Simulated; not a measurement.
# SeSm, a composed functional: a self-consistent calculation at fixed positions

Program: an electronic-structure code (development build), plane waves with its own PAW datasets. The cell is a known structure type with other elements put in, at an estimated volume. It was generated, and needn't be a real material.

## Input

Lengths are in Å, energies in eV and positions fractional. Keys for the starting density, mixing and convergence are left out.

```yaml
crystal:
  lattice:
    - [0.0, 2.980507, 2.980507]
    - [2.980507, 0.0, 2.980507]
    - [2.980507, 2.980507, 0.0]
  atoms:
    - { symbol: Se, position: [0.5, 0.5, 0.5] }
    - { symbol: Sm, position: [0.0, 0.0, 0.0], spin: 5.0 }
kpoints:
  mp_grid: { grid: [3, 3, 3], shift: [0, 0, 0] }
magnetization:
  spin_polarized: true
scf:
  occupations: { method: fermi_dirac, width: 0.0204 }
hamiltonian:
  pseudopotentials: { kind: paw }
  xc:
    exchange: pbe
    correlation: pbe
    exx: { coeff: 0.214, omega: 0.146 }
basis:
  ecutwfc: 420
```

## Result

The hybrid ran on the mesh above. Its free energy and density were then corrected to a 5×5×5 mesh, by adding the change that a PBE run showed between the two meshes.

- Free energy: -13720.8829 eV per cell, -6860.4414 eV per atom (its zero depends on the PAW datasets)
- Valence electrons: 32
- Spin: collinear
- Total spin moment of the cell: about 6.1 μB

Electrons near each atom are the smooth valence density's integral over a sphere (radii in Å: Se 1.40, Sm 1.40). The spheres may overlap, only waves up to 11 Å⁻¹ are summed, and the values aren't ionic charges. The spin moments are the program's own, from other spheres that don't overlap.

| Atom | Electrons | Spin moment, μB |
|---|---|---|
| Se 1 | 15.26 | -0.07 |
| Sm 2 | 13.79 | 5.74 |

Long-wave Fourier components of the smooth valence density, as its integral over the cell times exp(-iG·r), in electrons:

| h k l | d, Å | Re | Im |
|---|---|---|---|
| 0 0 1 | 3.442 | -2.00 | 0.00 |
| 0 1 0 | 3.442 | -2.00 | 0.00 |
| 1 0 0 | 3.442 | -2.00 | 0.00 |
| 1 1 1 | 3.442 | -2.00 | 0.00 |
| 0 1 1 | 2.981 | 19.7 | 0.00 |
| 1 0 1 | 2.981 | 19.7 | 0.00 |
| 1 1 0 | 2.981 | 19.7 | 0.00 |
| 0 1 -1 | 2.107 | 13.9 | 0.00 |
| 1 0 -1 | 2.107 | 13.9 | 0.00 |
| 1 1 2 | 2.107 | 13.9 | 0.00 |
| 1 2 1 | 2.107 | 13.9 | 0.00 |
| 1 -1 0 | 2.107 | 13.9 | 0.00 |
| 2 1 1 | 2.107 | 13.9 | 0.00 |
| 0 1 2 | 1.797 | -2.60 | 0.00 |

A later search on this cell and these settings reached a lower state, so the state above isn't the ground state. An open f shell has many self-consistent states, and a run often ends in a higher one.
